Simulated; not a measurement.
# SeP2Cl6, PBE: a self-consistent calculation at fixed positions

Program: an electronic-structure code (development build), plane waves with its own PAW datasets. The cell is a known structure type with other elements put in, then strained and with its atoms displaced. It was generated, and needn't be a real material.

## Input

Lengths are in Å, energies in eV and positions fractional. Keys for the starting density, mixing and convergence are left out.

```yaml
crystal:
  lattice:
    - [0.184506, 4.529532, 4.369185]
    - [4.830616, 0.061302, 4.492388]
    - [4.920715, 4.742834, -0.028797]
  atoms:
    - { symbol: Se, position: [0.941723, 0.995569, 0.030143] }
    - { symbol: P, position: [0.265289, 0.257484, 0.212741] }
    - { symbol: P, position: [0.783083, 0.706833, 0.745435] }
    - { symbol: Cl, position: [0.772297, 0.299815, 0.201519] }
    - { symbol: Cl, position: [0.207398, 0.782949, 0.259829] }
    - { symbol: Cl, position: [0.225193, 0.762569, 0.747522] }
    - { symbol: Cl, position: [0.742931, 0.205822, 0.76909] }
    - { symbol: Cl, position: [0.194157, 0.241504, 0.717853] }
    - { symbol: Cl, position: [0.792469, 0.740051, 0.213103] }
kpoints:
  mp_grid: { grid: [4, 4, 4], shift: [0.5, 0.0, 0.5] }
magnetization:
  spin_polarized: false
scf:
  occupations: { method: fermi_dirac }
  lower_state_search: "off"
hamiltonian:
  pseudopotentials: { kind: paw }
  xc: pbe
basis:
  ecutwfc: 420
```

## Result

- Free energy: -13448.9848 eV per cell, -1494.3316 eV per atom (its zero depends on the PAW datasets)
- Energy extrapolated to zero smearing: -13448.8531 eV per cell
- Valence electrons: 68
- k-points at the start of the run: 32
- Spin: not polarised

Electrons near each atom are the smooth valence density's integral over a sphere (radii in Å: Se 1.40, P 1.39, Cl 1.28). The spheres may overlap, only waves up to 11 Å⁻¹ are summed, and the values aren't ionic charges.

| Atom | Electrons |
|---|---|
| Se 1 | 16.07 |
| P 2 | 3.66 |
| P 3 | 3.65 |
| Cl 4 | 6.14 |
| Cl 5 | 6.19 |
| Cl 6 | 6.12 |
| Cl 7 | 6.28 |
| Cl 8 | 6.24 |
| Cl 9 | 6.66 |

Long-wave Fourier components of the smooth valence density, as its integral over the cell times exp(-iG·r), in electrons:

| h k l | d, Å | Re | Im |
|---|---|---|---|
| 0 0 1 | 5.441 | 16.3 | -2.12 |
| 1 1 1 | 5.389 | 14.0 | 3.65 |
| 0 1 0 | 5.312 | 13.9 | 0.54 |
| 1 0 0 | 5.119 | 19.1 | 4.92 |
| 0 1 1 | 4.776 | 16.8 | -0.98 |
| 1 0 1 | 4.598 | 16.3 | 6.04 |
| 1 1 0 | 4.443 | 15.9 | 4.31 |
| 1 1 2 | 3.415 | 5.91 | 3.89 |
| 1 2 1 | 3.289 | 7.42 | 3.32 |
| 0 1 -1 | 3.251 | 6.56 | 0.09 |
| 1 -1 0 | 3.219 | 6.69 | 0.27 |
| 1 0 -1 | 3.218 | 6.11 | 9.05 |
| 2 1 1 | 3.141 | 6.93 | 1.58 |
| 1 2 2 | 2.906 | 10.4 | 1.14 |

This state isn't known to be the ground state.
